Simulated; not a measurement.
# PdCs2I6, revPBE: a self-consistent calculation at fixed positions

Program: an electronic-structure code (development build), plane waves with its own PAW datasets. The cell is a slab in vacuum. It was generated, and needn't be a real material.

## Input

Lengths are in Å, energies in eV and positions fractional. Keys for the starting density, mixing and convergence are left out.

```yaml
crystal:
  lattice:
    - [8.205703, 0.0, 0.0]
    - [4.234873, -7.068706, 0.0]
    - [0.0, 0.0, 14.966899]
  atoms:
    - { symbol: Pd, position: [0.15248, 0.146347, 0.237245] }
    - { symbol: Cs, position: [0.502199, 0.471561, 0.344437] }
    - { symbol: Cs, position: [0.812869, 0.82682, 0.121401] }
    - { symbol: I, position: [0.974031, 0.455864, 0.342912] }
    - { symbol: I, position: [0.328014, 0.297991, 0.116638] }
    - { symbol: I, position: [0.310187, 0.858017, 0.123961] }
    - { symbol: I, position: [0.986256, 0.995905, 0.328277] }
    - { symbol: I, position: [0.454703, 0.001406, 0.343783] }
    - { symbol: I, position: [0.841143, 0.308831, 0.124954] }
kpoints:
  mp_grid: { grid: [3, 3, 1], shift: [0.5, 0.5, 0.0] }
magnetization:
  spin_polarized: false
scf:
  occupations: { method: cold, width: 0.0606 }
  lower_state_search: "off"
hamiltonian:
  pseudopotentials: { kind: paw }
  xc: revpbe
basis:
  ecutwfc: 420
```

## Result

- Free energy: -63456.9064 eV per cell, -7050.7674 eV per atom (its zero depends on the PAW datasets)
- Energy extrapolated to zero smearing: -63456.9064 eV per cell
- Valence electrons: 138
- k-points at the start of the run: 5
- Spin: not polarised

Electrons near each atom are the smooth valence density's integral over a sphere (radii in Å: Pd 1.40, Cs 1.40, I 1.40). The spheres may overlap, only waves up to 11 Å⁻¹ are summed, and the values aren't ionic charges.

| Atom | Electrons |
|---|---|
| Pd 1 | 17.22 |
| Cs 2 | 6.68 |
| Cs 3 | 6.69 |
| I 4 | 15.08 |
| I 5 | 15.04 |
| I 6 | 15.09 |
| I 7 | 15.08 |
| I 8 | 15.08 |
| I 9 | 15.06 |

Long-wave Fourier components of the smooth valence density, as its integral over the cell times exp(-iG·r), in electrons:

| h k l | d, Å | Re | Im |
|---|---|---|---|
| 0 0 1 | 14.967 | 12.5 | -107 |
| 0 0 2 | 7.483 | -37.5 | -8.14 |
| 1 1 0 | 7.154 | -10.2 | -33.0 |
| 0 1 0 | 7.069 | 21.7 | -29.1 |
| 1 0 0 | 7.039 | 16.2 | -22.3 |
| 1 1 1 | 6.455 | -23.7 | 5.12 |
| 1 1 -1 | 6.455 | 33.5 | -11.1 |
| 0 1 1 | 6.392 | -25.2 | -25.9 |
| 0 1 -1 | 6.392 | 22.9 | 13.6 |
| 1 0 1 | 6.370 | -23.0 | -23.1 |
| 1 0 -1 | 6.370 | 14.4 | 8.96 |
| 1 1 2 | 5.171 | -0.91 | 9.88 |
| 1 1 -2 | 5.171 | 8.02 | 25.7 |
| 0 1 2 | 5.139 | -22.5 | 15.4 |

This state isn't known to be the ground state.
